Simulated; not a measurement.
# Fe2Al2, r2SCAN: a self-consistent calculation at fixed positions

Program: an electronic-structure code (development build), plane waves with its own PAW datasets. The cell is a slab in vacuum. It was generated, and needn't be a real material.

## Input

Lengths are in Å, energies in eV and positions fractional. Keys for the starting density, mixing and convergence are left out.

```yaml
crystal:
  lattice:
    - [2.935531, 0.0, 0.0]
    - [0.010467, 2.89116, 0.0]
    - [0.0, 0.0, 18.24656]
  atoms:
    - { symbol: Fe, position: [0.517133, 0.566045, 0.110086] }
    - { symbol: Fe, position: [0.420077, 0.594842, 0.283285] }
    - { symbol: Al, position: [0.99171, 0.941353, 0.052902] }
    - { symbol: Al, position: [0.994824, 0.02981, 0.201252] }
kpoints:
  mp_grid: { grid: [6, 6, 1], shift: [0.0, 0.5, 0.0] }
magnetization:
  spin_polarized: false
scf:
  occupations: { method: fermi_dirac }
  lower_state_search: "off"
hamiltonian:
  pseudopotentials: { kind: paw }
  xc: r2scan
basis:
  ecutwfc: 500
```

## Result

- Free energy: -10048.7514 eV per cell, -2512.1878 eV per atom (its zero depends on the PAW datasets)
- Energy extrapolated to zero smearing: -10048.6570 eV per cell
- Valence electrons: 38
- k-points at the start of the run: 18
- Spin: not polarised

Electrons near each atom are the smooth valence density's integral over a sphere (radii in Å: Fe 1.40, Al 1.40). The spheres may overlap, only waves up to 11 Å⁻¹ are summed, and the values aren't ionic charges.

| Atom | Electrons |
|---|---|
| Fe 1 | 16.24 |
| Fe 2 | 15.42 |
| Al 3 | 2.79 |
| Al 4 | 2.44 |

Long-wave Fourier components of the smooth valence density, as its integral over the cell times exp(-iG·r), in electrons:

| h k l | d, Å | Re | Im |
|---|---|---|---|
| 0 0 1 | 18.247 | 12.5 | -29.3 |
| 0 0 2 | 9.123 | -11.3 | -12.0 |
| 0 0 3 | 6.082 | 0.90 | -1.51 |
| 0 0 4 | 4.562 | -2.74 | -15.3 |
| 0 0 5 | 3.649 | -22.2 | -3.65 |
| 0 0 6 | 3.041 | -10.2 | 19.7 |
| 1 0 0 | 2.936 | -20.3 | -4.14 |
| 1 0 1 | 2.898 | -10.7 | 18.2 |
| 1 0 -1 | 2.898 | -1.78 | -14.0 |
| 0 1 0 | 2.891 | -18.7 | 11.0 |
| 0 1 1 | 2.856 | 3.34 | 17.3 |
| 0 1 -1 | 2.856 | -14.7 | -12.5 |
| 1 0 2 | 2.794 | 9.84 | 11.6 |
| 1 0 -2 | 2.794 | 3.27 | -1.43 |

This state isn't known to be the ground state.
